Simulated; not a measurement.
# Cl8Rb2PdCu2, a composed functional +U: a self-consistent calculation at fixed positions

Program: an electronic-structure code (development build), plane waves with its own PAW datasets. The cell is a known structure type with other elements put in, then strained and with its atoms displaced. It was generated, and needn't be a real material.

## Input

Lengths are in Å, energies in eV and positions fractional. Keys for the starting density, mixing and convergence are left out.

```yaml
crystal:
  lattice:
    - [5.682519, 3.598768, 0.287038]
    - [5.643255, -3.532484, 0.220713]
    - [2.805831, -0.071893, -9.063545]
  atoms:
    - { symbol: Cl, position: [0.929804, 0.904157, 0.684854] }
    - { symbol: Cl, position: [0.099349, 0.074354, 0.307204] }
    - { symbol: Rb, position: [0.381771, 0.409372, 0.837621] }
    - { symbol: Rb, position: [0.593738, 0.598546, 0.164439] }
    - { symbol: Pd, position: [0.99243, 0.002292, 0.005349] }
    - { symbol: Cl, position: [0.352674, 0.327941, 0.500752] }
    - { symbol: Cl, position: [0.654153, 0.655308, 0.493148] }
    - { symbol: Cu, position: [0.151562, 0.122289, 0.595327] }
    - { symbol: Cu, position: [0.88746, 0.853087, 0.412493] }
    - { symbol: Cl, position: [0.908669, 0.388157, 0.871729] }
    - { symbol: Cl, position: [0.63707, 0.105237, 0.129229] }
    - { symbol: Cl, position: [0.096094, 0.628095, 0.13051] }
    - { symbol: Cl, position: [0.382502, 0.908891, 0.872392] }
kpoints:
  mp_grid: { grid: [3, 3, 2], shift: [0.0, 0.5, 0.0] }
magnetization:
  spin_polarized: false
scf:
  occupations: { method: fermi_dirac }
  lower_state_search: "off"
hamiltonian:
  pseudopotentials: { kind: paw }
  xc:
    exchange: { pbe: { weight: 1.0, kappa: 1.113, mu: 0.2148 } }
    correlation: pbe
  hubbard:
    projectors: all-electron-ortho-atomic
    sites:
      - { species: Cu, l: d, u_eff: 4.15 }
      - { species: Pd, l: d, u_eff: 2.18 }
basis:
  ecutwfc: 420
```

## Result

- Free energy: -35414.8382 eV per cell, -2724.2183 eV per atom (its zero depends on the PAW datasets)
- Energy extrapolated to zero smearing: -35414.6741 eV per cell
- Valence electrons: 130
- k-points at the start of the run: 10
- Spin: not polarised

Electrons near each atom are the smooth valence density's integral over a sphere (radii in Å: Cl 1.28, Rb 1.40, Pd 1.40, Cu 1.40). The spheres may overlap, only waves up to 11 Å⁻¹ are summed, and the values aren't ionic charges.

| Atom | Electrons |
|---|---|
| Cl 1 | 6.09 |
| Cl 2 | 6.09 |
| Rb 3 | 7.46 |
| Rb 4 | 7.46 |
| Pd 5 | 17.11 |
| Cl 6 | 6.15 |
| Cl 7 | 6.12 |
| Cu 8 | 18.08 |
| Cu 9 | 18.01 |
| Cl 10 | 6.15 |
| Cl 11 | 6.20 |
| Cl 12 | 6.18 |
| Cl 13 | 6.15 |

Eigenvalues of the Hubbard occupation matrices (for one spin):

- Pd 5 4d: 0.58 0.92 0.98 0.99 0.99
- Cu 8 3d: 0.87 0.99 0.99 1.00 1.00
- Cu 9 3d: 0.87 0.99 1.00 1.00 1.00

Long-wave Fourier components of the smooth valence density, as its integral over the cell times exp(-iG·r), in electrons:

| h k l | d, Å | Re | Im |
|---|---|---|---|
| 0 0 1 | 9.179 | -5.37 | -0.34 |
| 1 0 0 | 6.022 | 33.0 | -3.40 |
| 0 1 0 | 5.935 | 32.2 | 2.23 |
| 1 1 0 | 5.484 | 12.6 | 0.91 |
| 0 1 1 | 5.370 | 9.66 | -1.51 |
| 1 0 1 | 5.347 | 11.6 | 1.66 |
| 1 1 1 | 5.340 | 34.1 | -2.96 |
| 1 0 -1 | 4.773 | -21.9 | 3.49 |
| 0 1 -1 | 4.670 | -22.0 | -2.46 |
| 0 0 2 | 4.590 | 24.5 | -1.51 |
| 1 1 -1 | 4.258 | 4.52 | 3.00 |
| 1 1 2 | 4.061 | -9.61 | -0.08 |
| 0 1 2 | 3.931 | 3.55 | -2.76 |
| 1 0 2 | 3.889 | 4.18 | 2.19 |

This state isn't known to be the ground state.
